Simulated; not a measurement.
# BiZr, revPBE: a self-consistent calculation at fixed positions

Program: an electronic-structure code (development build), plane waves with its own PAW datasets. The cell is a known structure type with other elements put in, then strained and with its atoms displaced. It was generated, and needn't be a real material.

## Input

Lengths are in Å, energies in eV and positions fractional. Keys for the starting density, mixing and convergence are left out.

```yaml
crystal:
  lattice:
    - [-0.039399, 3.171838, 3.258421]
    - [2.903965, 0.054723, 3.164298]
    - [2.863897, 3.037648, 0.094792]
  atoms:
    - { symbol: Bi, position: [0.022161, 0.95491, 0.021318] }
    - { symbol: Zr, position: [0.461968, 0.493952, 0.537939] }
kpoints:
  mp_grid: { grid: [5, 5, 5], shift: [0.0, 0.5, 0.5] }
magnetization:
  spin_polarized: false
scf:
  occupations: { method: gaussian, width: 0.2936 }
  lower_state_search: "off"
hamiltonian:
  pseudopotentials: { kind: paw }
  xc: revpbe
basis:
  ecutwfc: 420
```

## Result

- Free energy: -16596.3599 eV per cell, -8298.1800 eV per atom (its zero depends on the PAW datasets)
- Energy extrapolated to zero smearing: -16596.3195 eV per cell
- Valence electrons: 27
- k-points at the start of the run: 63
- Spin: not polarised

Electrons near each atom are the smooth valence density's integral over a sphere (radii in Å: Bi 1.40, Zr 1.40). The spheres may overlap, only waves up to 11 Å⁻¹ are summed, and the values aren't ionic charges.

| Atom | Electrons |
|---|---|
| Bi 1 | 13.09 |
| Zr 2 | 9.93 |

Long-wave Fourier components of the smooth valence density, as its integral over the cell times exp(-iG·r), in electrons:

| h k l | d, Å | Re | Im |
|---|---|---|---|
| 1 0 0 | 3.612 | 2.49 | -3.03 |
| 1 1 1 | 3.547 | 2.35 | -0.18 |
| 0 1 0 | 3.477 | 1.96 | 2.32 |
| 0 0 1 | 3.412 | 2.41 | 0.39 |
| 1 1 0 | 3.160 | 14.2 | 2.91 |
| 1 0 1 | 3.072 | 13.8 | -2.16 |
| 0 1 1 | 2.903 | 12.9 | -0.01 |
| 2 1 1 | 2.272 | 9.30 | 0.41 |
| 1 2 1 | 2.139 | 8.28 | 1.70 |
| 0 1 -1 | 2.139 | 8.02 | 3.00 |
| 1 -1 0 | 2.139 | 7.97 | -1.29 |
| 1 0 -1 | 2.136 | 8.09 | 1.63 |
| 1 1 2 | 2.083 | 7.97 | -1.25 |
| 2 1 0 | 1.921 | 1.40 | -1.48 |

This state isn't known to be the ground state.
